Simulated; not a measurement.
# Sn2Rb4Au7, r2SCAN: a self-consistent calculation at fixed positions

Program: an electronic-structure code (development build), plane waves with its own PAW datasets. The cell is a crystal's, with a point defect. It was generated, and needn't be a real material.

## Input

Lengths are in Å, energies in eV and positions fractional. Keys for the starting density, mixing and convergence are left out.

```yaml
crystal:
  lattice:
    - [6.912791, -0.07696, 0.028966]
    - [-3.523045, 5.934747, -0.020696]
    - [-3.437313, 1.993674, 9.8495]
  atoms:
    - { symbol: Sn, position: [0.43654, 0.557511, 0.34311] }
    - { symbol: Sn, position: [0.54361, 0.448277, 0.648004] }
    - { symbol: Rb, position: [0.830233, 0.179598, 0.435569] }
    - { symbol: Au, position: [0.186536, 0.805047, 0.56633] }
    - { symbol: Au, position: [0.997186, 0.019663, 0.987069] }
    - { symbol: Au, position: [0.788418, 0.21958, 0.772094] }
    - { symbol: Au, position: [0.781967, 0.795669, 0.770843] }
    - { symbol: Au, position: [0.191827, 0.211947, 0.761028] }
    - { symbol: Au, position: [0.19814, 0.769006, 0.230419] }
    - { symbol: Rb, position: [0.82109, 0.800862, 0.230528] }
    - { symbol: Au, position: [0.217745, 0.196417, 0.222564] }
    - { symbol: Rb, position: [0.685785, 0.332624, 0.058843] }
    - { symbol: Rb, position: [0.313876, 0.685406, 0.9482] }
kpoints:
  mp_grid: { grid: [3, 3, 2], shift: [0.5, 0.0, 0.0] }
magnetization:
  spin_polarized: false
scf:
  occupations: { method: fermi_dirac }
  lower_state_search: "off"
hamiltonian:
  pseudopotentials: { kind: paw }
  xc: r2scan
basis:
  ecutwfc: 500
```

## Result

- Free energy: -117332.8219 eV per cell, -9025.6017 eV per atom (its zero depends on the PAW datasets)
- Energy extrapolated to zero smearing: -117332.7651 eV per cell
- Valence electrons: 197
- k-points at the start of the run: 10
- Spin: not polarised

Electrons near each atom are the smooth valence density's integral over a sphere (radii in Å: Sn 1.40, Rb 1.40, Au 1.40). The spheres may overlap, only waves up to 11 Å⁻¹ are summed, and the values aren't ionic charges.

| Atom | Electrons |
|---|---|
| Sn 1 | 12.40 |
| Sn 2 | 12.31 |
| Rb 3 | 7.45 |
| Au 4 | 17.68 |
| Au 5 | 17.93 |
| Au 6 | 17.86 |
| Au 7 | 17.88 |
| Au 8 | 17.90 |
| Au 9 | 17.92 |
| Rb 10 | 7.74 |
| Au 11 | 17.91 |
| Rb 12 | 7.45 |
| Rb 13 | 7.45 |

Long-wave Fourier components of the smooth valence density, as its integral over the cell times exp(-iG·r), in electrons:

| h k l | d, Å | Re | Im |
|---|---|---|---|
| 0 0 1 | 9.866 | 6.48 | 15.0 |
| 1 -1 -1 | 5.891 | 20.8 | -1.72 |
| 1 0 0 | 5.798 | 23.7 | -19.5 |
| 0 1 0 | 5.784 | 18.0 | -0.81 |
| 1 -1 0 | 5.594 | 35.3 | -2.23 |
| 0 1 1 | 5.473 | 35.2 | -6.18 |
| 1 0 -1 | 5.473 | 53.1 | 4.31 |
| 0 0 2 | 4.933 | -49.4 | -5.54 |
| 1 -1 -2 | 4.652 | 5.16 | -8.94 |
| 1 0 1 | 4.629 | -16.4 | 12.3 |
| 0 1 -1 | 4.615 | 0.88 | -15.9 |
| 1 -1 1 | 4.239 | 9.34 | 13.8 |
| 0 1 2 | 4.173 | 7.83 | 13.2 |
| 1 0 -2 | 4.168 | 15.9 | 2.52 |

This state isn't known to be the ground state.
